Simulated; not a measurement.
# GaBaGeH, PBE: a self-consistent calculation at fixed positions

Program: an electronic-structure code (development build), plane waves with its own PAW datasets. The cell matches entry 4124024 of the Crystallography Open Database, at 0.988 times its volume per atom.

## Input

Lengths are in Å, energies in eV and positions fractional. Keys for the starting density, mixing and convergence are left out.

```yaml
crystal:
  lattice:
    - [2.179327, 3.7747, 0.0]
    - [-2.179327, 3.7747, 0.0]
    - [0.0, 0.0, 5.248054]
  atoms:
    - { symbol: Ga, position: [0.6667, 0.6666, 0.5506] }
    - { symbol: Ba, position: [0.0, 0.0, 0.0] }
    - { symbol: Ge, position: [0.3333, 0.3334, 0.4463] }
    - { symbol: H, position: [0.6667, 0.6666, 0.883] }
kpoints:
  mp_grid: { grid: [5, 5, 4], shift: [0.0, 0.0, 0.0] }
magnetization:
  spin_polarized: false
scf:
  occupations: { method: fermi_dirac }
  lower_state_search: "off"
hamiltonian:
  pseudopotentials: { kind: paw }
  xc: pbe
basis:
  ecutwfc: 420
```

## Result

- Free energy: -14045.4307 eV per cell, -3511.3577 eV per atom (its zero depends on the PAW datasets)
- Energy extrapolated to zero smearing: -14045.4273 eV per cell
- Valence electrons: 38
- k-points at the start of the run: 33
- Spin: not polarised

Electrons near each atom are the smooth valence density's integral over a sphere (radii in Å: Ga 1.40, Ba 1.40, Ge 1.40, H 0.66). The spheres may overlap, only waves up to 11 Å⁻¹ are summed, and the values aren't ionic charges.

| Atom | Electrons |
|---|---|
| Ga 1 | 12.13 |
| Ba 2 | 7.37 |
| Ge 3 | 12.96 |
| H 4 | 0.67 |

Long-wave Fourier components of the smooth valence density, as its integral over the cell times exp(-iG·r), in electrons:

| h k l | d, Å | Re | Im |
|---|---|---|---|
| 0 0 1 | 5.248 | -14.9 | 0.09 |
| 0 1 0 | 3.775 | -6.15 | 0.00 |
| 1 1 0 | 3.775 | -6.14 | 0.00 |
| 1 0 0 | 3.775 | -6.14 | 0.00 |
| 0 1 1 | 3.064 | 6.51 | 0.90 |
| 0 1 -1 | 3.064 | 18.0 | 0.98 |
| 1 1 1 | 3.064 | 18.0 | -0.98 |
| 1 1 -1 | 3.064 | 6.49 | -0.90 |
| 1 0 1 | 3.064 | 6.49 | 0.90 |
| 1 0 -1 | 3.064 | 18.0 | 0.98 |
| 0 0 2 | 2.624 | 16.2 | 1.21 |
| 1 2 0 | 2.179 | 17.1 | 0.00 |
| 1 -1 0 | 2.179 | 17.1 | 0.00 |
| 2 1 0 | 2.179 | 17.1 | 0.00 |

This state isn't known to be the ground state.
